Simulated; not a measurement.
# Cl8Pa2, a composed functional: a self-consistent calculation at fixed positions

Program: an electronic-structure code (development build), plane waves with its own PAW datasets. The cell is a known structure type with other elements put in, at an estimated volume. It was generated, and needn't be a real material.

## Input

Lengths are in Å, energies in eV and positions fractional. Keys for the starting density, mixing and convergence are left out.

```yaml
crystal:
  lattice:
    - [-4.218085, 4.218085, 3.803638]
    - [4.218085, -4.218085, 3.803638]
    - [4.218085, 4.218085, -3.803638]
  atoms:
    - { symbol: Cl, position: [0.361, 0.804, 0.557] }
    - { symbol: Cl, position: [0.804, 0.747, 0.443] }
    - { symbol: Cl, position: [0.747, 0.804, 0.943] }
    - { symbol: Cl, position: [0.804, 0.361, 0.057] }
    - { symbol: Cl, position: [0.639, 0.196, 0.443] }
    - { symbol: Cl, position: [0.196, 0.639, 0.943] }
    - { symbol: Cl, position: [0.253, 0.196, 0.057] }
    - { symbol: Cl, position: [0.196, 0.253, 0.557] }
    - { symbol: Pa, position: [0.125, 0.875, 0.25] }
    - { symbol: Pa, position: [0.875, 0.125, 0.75] }
kpoints:
  mp_grid: { grid: [2, 2, 2], shift: [0, 0, 0] }
magnetization:
  spin_polarized: false
scf:
  occupations: { method: fermi_dirac }
hamiltonian:
  pseudopotentials: { kind: paw }
  xc:
    exchange: pbe
    correlation: pbe
    exx: { coeff: 0.469, omega: 0.164 }
basis:
  ecutwfc: 420
```

## Result

The hybrid ran on the mesh above. Its free energy and density were then corrected to a 3×3×3 mesh, by adding the change that a PBE run showed between the two meshes.

- Free energy: -35964.5373 eV per cell, -3596.4537 eV per atom (its zero depends on the PAW datasets)
- Valence electrons: 82
- k-points at the start of the run: 4
- Spin: not polarised

Electrons near each atom are the smooth valence density's integral over a sphere (radii in Å: Cl 1.28, Pa 1.40). The spheres may overlap, only waves up to 11 Å⁻¹ are summed, and the values aren't ionic charges.

| Atom | Electrons |
|---|---|
| Cl 1 | 6.30 |
| Cl 2 | 6.30 |
| Cl 3 | 6.30 |
| Cl 4 | 6.30 |
| Cl 5 | 6.30 |
| Cl 6 | 6.30 |
| Cl 7 | 6.30 |
| Cl 8 | 6.30 |
| Pa 9 | 9.46 |
| Pa 10 | 9.46 |

Long-wave Fourier components of the smooth valence density, as its integral over the cell times exp(-iG·r), in electrons:

| h k l | d, Å | Re | Im |
|---|---|---|---|
| 0 1 0 | 5.649 | 12.9 | 0.00 |
| 0 1 -1 | 5.649 | -12.9 | 0.00 |
| 1 0 0 | 5.649 | 12.9 | 0.00 |
| 1 0 -1 | 5.649 | 12.9 | 0.00 |
| 1 -1 1 | 4.218 | -19.0 | 0.00 |
| 1 -1 -1 | 4.218 | 19.0 | 0.00 |
| 2 -1 0 | 3.380 | 1.70 | 0.00 |
| 2 -1 -1 | 3.380 | -1.70 | 0.00 |
| 0 1 1 | 3.380 | -1.70 | 0.00 |
| 0 1 -2 | 3.380 | 1.70 | 0.00 |
| 1 0 1 | 3.380 | 1.70 | 0.00 |
| 1 0 -2 | 3.380 | 1.70 | 0.00 |
| 1 -2 0 | 3.380 | 1.70 | 0.00 |
| 1 -2 1 | 3.380 | 1.70 | 0.00 |

This state isn't known to be the ground state.
